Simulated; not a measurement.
# KCrF6Cs2, r2SCAN: a self-consistent calculation at fixed positions

Program: an electronic-structure code (development build), plane waves with its own PAW datasets. The cell is strained, with displaced atoms. It was generated, and needn't be a real material.

## Input

Lengths are in Å, energies in eV and positions fractional. Keys for the starting density, mixing and convergence are left out.

```yaml
crystal:
  lattice:
    - [0.015093, 4.233135, 4.139553]
    - [4.521676, -0.107779, 4.262425]
    - [4.545281, 4.379612, -0.131384]
  atoms:
    - { symbol: K, position: [0.502067, 0.474769, 0.4665] }
    - { symbol: Cr, position: [0.01289, 0.955125, 0.979056] }
    - { symbol: F, position: [0.78768, 0.206216, 0.166653] }
    - { symbol: F, position: [0.257447, 0.764399, 0.218963] }
    - { symbol: F, position: [0.208034, 0.789309, 0.766273] }
    - { symbol: F, position: [0.784567, 0.217098, 0.778392] }
    - { symbol: F, position: [0.234314, 0.215698, 0.789181] }
    - { symbol: F, position: [0.764179, 0.788722, 0.209305] }
    - { symbol: Cs, position: [0.226061, 0.253091, 0.243059] }
    - { symbol: Cs, position: [0.768263, 0.719433, 0.726433] }
kpoints:
  mp_grid: { grid: [4, 4, 4], shift: [0.5, 0.5, 0.0] }
magnetization:
  spin_polarized: false
scf:
  occupations: { method: gaussian, width: 0.1349 }
  lower_state_search: "off"
hamiltonian:
  pseudopotentials: { kind: paw }
  xc: r2scan
basis:
  ecutwfc: 500
```

## Result

- Free energy: -21165.1244 eV per cell, -2116.5124 eV per atom (its zero depends on the PAW datasets)
- Energy extrapolated to zero smearing: -21165.0272 eV per cell
- Valence electrons: 83
- k-points at the start of the run: 32
- Spin: not polarised

Electrons near each atom are the smooth valence density's integral over a sphere (radii in Å: K 1.40, Cr 1.40, F 0.96, Cs 1.40). The spheres may overlap, only waves up to 11 Å⁻¹ are summed, and the values aren't ionic charges.

| Atom | Electrons |
|---|---|
| K 1 | 8.04 |
| Cr 2 | 14.62 |
| F 3 | 6.75 |
| F 4 | 6.74 |
| F 5 | 6.81 |
| F 6 | 6.75 |
| F 7 | 6.74 |
| F 8 | 6.78 |
| Cs 9 | 6.71 |
| Cs 10 | 6.71 |

Long-wave Fourier components of the smooth valence density, as its integral over the cell times exp(-iG·r), in electrons:

| h k l | d, Å | Re | Im |
|---|---|---|---|
| 0 0 1 | 5.177 | 13.7 | 0.83 |
| 0 1 0 | 5.141 | 11.3 | 2.00 |
| 1 1 1 | 4.965 | 11.3 | 2.09 |
| 1 0 0 | 4.943 | 11.6 | -0.89 |
| 0 1 1 | 4.526 | 21.4 | 3.34 |
| 1 0 1 | 4.354 | 20.0 | 5.11 |
| 1 1 0 | 4.261 | 20.4 | 1.61 |
| 1 1 2 | 3.151 | 11.4 | 5.63 |
| 0 1 -1 | 3.139 | 11.5 | -1.49 |
| 1 -1 0 | 3.124 | 10.8 | -2.37 |
| 1 0 -1 | 3.105 | 11.8 | -3.34 |
| 1 2 1 | 3.100 | 9.75 | 7.54 |
| 2 1 1 | 2.960 | 8.40 | 10.0 |
| 0 1 2 | 2.727 | 2.31 | -0.94 |

This state isn't known to be the ground state.
